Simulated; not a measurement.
# Mg2Sn2Cs, a composed functional: a self-consistent calculation at fixed positions

Program: an electronic-structure code (development build), plane waves with its own PAW datasets. The cell is a known structure type with other elements put in, at an estimated volume. It was generated, and needn't be a real material.

## Input

Lengths are in Å, energies in eV and positions fractional. Keys for the starting density, mixing and convergence are left out.

```yaml
crystal:
  lattice:
    - [2.398051, 4.153545, 0.0]
    - [-2.398051, 4.153545, 0.0]
    - [0.0, 0.0, 8.144324]
  atoms:
    - { symbol: Mg, position: [0.3333, 0.3334, 0.6247] }
    - { symbol: Mg, position: [0.6667, 0.6666, 0.3753] }
    - { symbol: Sn, position: [0.3333, 0.3334, 0.268] }
    - { symbol: Sn, position: [0.6667, 0.6666, 0.732] }
    - { symbol: Cs, position: [0.0, 0.0, 0.0] }
kpoints:
  mp_grid: { grid: [3, 3, 1], shift: [0, 0, 0] }
magnetization:
  spin_polarized: false
scf:
  occupations: { method: fermi_dirac }
hamiltonian:
  pseudopotentials: { kind: paw }
  xc: { exchange: pbe, correlation: pbe, exx: { coeff: 0.401 } }
basis:
  ecutwfc: 420
```

## Result

The hybrid ran on the mesh above. Its free energy and density were then corrected to a 4×4×3 mesh, by adding the change that a PBE run showed between the two meshes.

- Free energy: -21584.2803 eV per cell, -4316.8561 eV per atom (its zero depends on the PAW datasets)
- Valence electrons: 57
- k-points at the start of the run: 4
- Spin: not polarised

Electrons near each atom are the smooth valence density's integral over a sphere (radii in Å: Mg 1.40, Sn 1.40, Cs 1.40). The spheres may overlap, only waves up to 11 Å⁻¹ are summed, and the values aren't ionic charges.

| Atom | Electrons |
|---|---|
| Mg 1 | 8.90 |
| Mg 2 | 8.90 |
| Sn 3 | 12.24 |
| Sn 4 | 12.24 |
| Cs 5 | 6.74 |

Long-wave Fourier components of the smooth valence density, as its integral over the cell times exp(-iG·r), in electrons:

| h k l | d, Å | Re | Im |
|---|---|---|---|
| 0 0 1 | 8.144 | -8.62 | 0.00 |
| 0 1 0 | 4.154 | -13.4 | 0.00 |
| 1 0 0 | 4.154 | -13.4 | 0.00 |
| 1 1 0 | 4.154 | -13.4 | 0.00 |
| 0 0 2 | 4.072 | -15.0 | 0.00 |
| 0 1 1 | 3.700 | 3.70 | 0.00 |
| 0 1 -1 | 3.700 | 17.8 | 0.00 |
| 1 0 1 | 3.700 | 3.71 | 0.00 |
| 1 0 -1 | 3.700 | 17.8 | 0.00 |
| 1 1 1 | 3.700 | 17.8 | 0.00 |
| 1 1 -1 | 3.700 | 3.71 | 0.00 |
| 0 1 2 | 2.908 | 1.51 | 0.00 |
| 0 1 -2 | 2.908 | 19.5 | 0.00 |
| 1 0 2 | 2.908 | 1.51 | 0.00 |

This state isn't known to be the ground state.
